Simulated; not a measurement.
# BaO3Co, a composed functional: a self-consistent calculation at fixed positions

Program: an electronic-structure code (development build), plane waves with its own PAW datasets. The cell is a known structure type with other elements put in, at an estimated volume. It was generated, and needn't be a real material.

## Input

Lengths are in Å, energies in eV and positions fractional. Keys for the starting density, mixing and convergence are left out.

```yaml
crystal:
  lattice:
    - [4.03025256, 0.0, 0.0]
    - [0.0, 4.03025256, 0.0]
    - [0.0, 0.0, 4.03025256]
  atoms:
    - { symbol: Ba, position: [0.0, 0.0, 0.0] }
    - { symbol: O, position: [0.5, 0.5, 0.0] }
    - { symbol: O, position: [0.0, 0.5, 0.5] }
    - { symbol: O, position: [0.5, 0.0, 0.5] }
    - { symbol: Co, position: [0.5, 0.5, 0.5], spin: 3.0 }
kpoints:
  mp_grid: { grid: [5, 5, 5], shift: [0, 0, 0] }
magnetization:
  spin_polarized: true
scf:
  occupations: { method: fermi_dirac }
hamiltonian:
  pseudopotentials: { kind: paw }
  xc:
    exchange: pbe
    correlation: pbe
    exx: { coeff: 0.273, omega: 0.183 }
basis:
  ecutwfc: 420
```

## Result

- Free energy: -12780.6783 eV per cell, -2556.1357 eV per atom (its zero depends on the PAW datasets)
- Energy extrapolated to zero smearing: -12780.6656 eV per cell
- Valence electrons: 45
- k-points at the start of the run: 10
- Spin: collinear
- Total spin moment of the cell: about 3.0 μB

Electrons near each atom are the smooth valence density's integral over a sphere (radii in Å: Ba 1.40, O 0.95, Co 1.39). The spheres may overlap, only waves up to 11 Å⁻¹ are summed, and the values aren't ionic charges. The spin moments are the program's own, from other spheres that don't overlap.

| Atom | Electrons | Spin moment, μB |
|---|---|---|
| Ba 1 | 7.34 | 0.01 |
| O 2 | 5.63 | -0.09 |
| O 3 | 5.64 | 0.19 |
| O 4 | 5.63 | -0.09 |
| Co 5 | 16.60 | 2.87 |

Long-wave Fourier components of the smooth valence density, as the integral over the cell of the density times exp(-iG·r), in electrons:

| h k l | d, Å | Re | Im |
|---|---|---|---|
| 0 0 1 | 4.030 | -13.6 | 0.00 |
| 0 1 0 | 4.030 | -13.6 | 0.00 |
| 1 0 0 | 4.030 | -13.7 | 0.00 |
| 0 1 1 | 2.850 | 10.6 | 0.00 |
| 0 1 -1 | 2.850 | 10.6 | 0.00 |
| 1 0 1 | 2.850 | 10.6 | 0.00 |
| 1 0 -1 | 2.850 | 10.6 | 0.00 |
| 1 1 0 | 2.850 | 10.6 | 0.00 |
| 1 -1 0 | 2.850 | 10.6 | 0.00 |
| 1 1 1 | 2.327 | 2.14 | 0.00 |
| 1 1 -1 | 2.327 | 2.14 | 0.00 |
| 1 -1 1 | 2.327 | 2.14 | 0.00 |
| 1 -1 -1 | 2.327 | 2.14 | 0.00 |
| 0 0 2 | 2.015 | 19.5 | 0.00 |

This state isn't known to be the ground state. A hybrid can settle in a wrong state on a partly filled d or f shell, so these values are doubtful.
